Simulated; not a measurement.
# Lu2Pb4, r2SCAN: a self-consistent calculation at fixed positions

Program: an electronic-structure code (development build), plane waves with its own PAW datasets. The cell is strained, with displaced atoms. It was generated, and needn't be a real material.

## Input

Lengths are in Å, energies in eV and positions fractional. Keys for the starting density, mixing and convergence are left out.

```yaml
crystal:
  lattice:
    - [-0.046627, 7.593267, -0.038472]
    - [3.751186, -0.023313, 0.001564]
    - [1.861168, 1.920709, -6.628278]
  atoms:
    - { symbol: Lu, position: [0.000839, 0.976013, 0.005982] }
    - { symbol: Lu, position: [0.471711, 0.021807, 0.00928] }
    - { symbol: Pb, position: [0.158025, 0.34887, 0.334766] }
    - { symbol: Pb, position: [0.686096, 0.360622, 0.335625] }
    - { symbol: Pb, position: [0.347153, 0.716042, 0.65148] }
    - { symbol: Pb, position: [0.871332, 0.722421, 0.633814] }
kpoints:
  mp_grid: { grid: [3, 5, 3], shift: [0.5, 0.5, 0.5] }
magnetization:
  spin_polarized: false
scf:
  occupations: { method: fermi_dirac, width: 0.0308 }
  lower_state_search: "off"
hamiltonian:
  pseudopotentials: { kind: paw }
  xc: r2scan
basis:
  ecutwfc: 500
```

## Result

- Free energy: -77170.9694 eV per cell, -12861.8282 eV per atom (its zero depends on the PAW datasets)
- Energy extrapolated to zero smearing: -77170.9625 eV per cell
- Valence electrons: 106
- k-points at the start of the run: 23
- Spin: not polarised

Electrons near each atom are the smooth valence density's integral over a sphere (radii in Å: Lu 1.40, Pb 1.40). The spheres may overlap, only waves up to 11 Å⁻¹ are summed, and the values aren't ionic charges.

| Atom | Electrons |
|---|---|
| Lu 1 | 22.68 |
| Lu 2 | 22.65 |
| Pb 3 | 12.06 |
| Pb 4 | 12.01 |
| Pb 5 | 11.99 |
| Pb 6 | 12.01 |

Long-wave Fourier components of the smooth valence density, as its integral over the cell times exp(-iG·r), in electrons:

| h k l | d, Å | Re | Im |
|---|---|---|---|
| 1 0 0 | 7.279 | 3.74 | -4.38 |
| 0 0 1 | 6.619 | 17.9 | -4.13 |
| 1 0 1 | 5.785 | 0.08 | -5.22 |
| 1 0 -1 | 4.323 | -3.47 | -3.74 |
| 2 0 1 | 3.659 | 17.7 | 6.92 |
| 2 0 0 | 3.639 | 23.1 | 9.10 |
| 0 1 0 | 3.610 | 22.8 | 3.66 |
| 0 1 1 | 3.608 | 19.0 | 1.47 |
| 1 0 2 | 3.399 | -0.88 | -1.39 |
| 1 -1 0 | 3.355 | -0.80 | -8.69 |
| 1 1 1 | 3.322 | -2.34 | 3.49 |
| 0 0 2 | 3.310 | 24.5 | -5.01 |
| 1 -1 -1 | 3.151 | 1.15 | -7.50 |
| 1 1 0 | 3.125 | 0.21 | 1.19 |

This state isn't known to be the ground state.
